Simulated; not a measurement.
# O, r2SCAN: a self-consistent calculation at fixed positions

Program: an electronic-structure code (development build), plane waves with its own PAW datasets. The system is an isolated atom, molecule or cluster in a periodic box.

## Input

Lengths are in Å, energies in eV and positions fractional. Keys for the starting density, mixing and convergence are left out.

```yaml
crystal:
  lattice:
    - [8.838973, 0.0, 0.0]
    - [0.0, 8.838973, 0.0]
    - [0.0, 0.0, 8.838973]
  atoms:
    - { symbol: O, position: [0.5, 0.5, 0.5], spin: 2.0 }
kpoints:
  mp_grid: { grid: [1, 1, 1], shift: [0.0, 0.0, 0.0] }
magnetization:
  spin_polarized: true
scf:
  occupations: { method: fermi_dirac, width: 0.0248 }
hamiltonian:
  pseudopotentials: { kind: paw }
  xc: r2scan
basis:
  ecutwfc: 500
```

## Result

- Free energy: -563.1423 eV per cell, -563.1423 eV per atom (its zero depends on the PAW datasets)
- Energy extrapolated to zero smearing: -563.1423 eV per cell
- Valence electrons: 6
- k-points at the start of the run: 1 (the crystal's symmetry wasn't imposed)
- Spin: collinear
- Total spin moment of the cell: about 2.0 μB

Electrons near each atom are the smooth valence density's integral over a sphere (radii in Å: O 0.95). The spheres may overlap, only waves up to 11 Å⁻¹ are summed, and the values aren't ionic charges. The spin moments are the program's own, from other spheres that don't overlap.

| Atom | Electrons | Spin moment, μB |
|---|---|---|
| O 1 | 5.04 | 2.00 |

Long-wave Fourier components of the smooth valence density, as its integral over the cell times exp(-iG·r), in electrons:

| h k l | d, Å | Re | Im |
|---|---|---|---|
| 0 0 1 | 8.839 | -5.76 | 0.00 |
| 0 1 0 | 8.839 | -5.73 | 0.00 |
| 1 0 0 | 8.839 | -5.73 | 0.00 |
| 0 1 1 | 6.250 | 5.51 | 0.00 |
| 0 1 -1 | 6.250 | 5.51 | 0.00 |
| 1 0 1 | 6.250 | 5.51 | 0.00 |
| 1 0 -1 | 6.250 | 5.51 | 0.00 |
| 1 1 0 | 6.250 | 5.54 | 0.00 |
| 1 -1 0 | 6.250 | 5.42 | 0.00 |
| 1 1 1 | 5.103 | -5.32 | 0.00 |
| 1 1 -1 | 5.103 | -5.32 | 0.00 |
| 1 -1 1 | 5.103 | -5.21 | 0.00 |
| 1 -1 -1 | 5.103 | -5.21 | 0.00 |
| 0 0 2 | 4.420 | 5.12 | 0.00 |

This state isn't known to be the ground state.
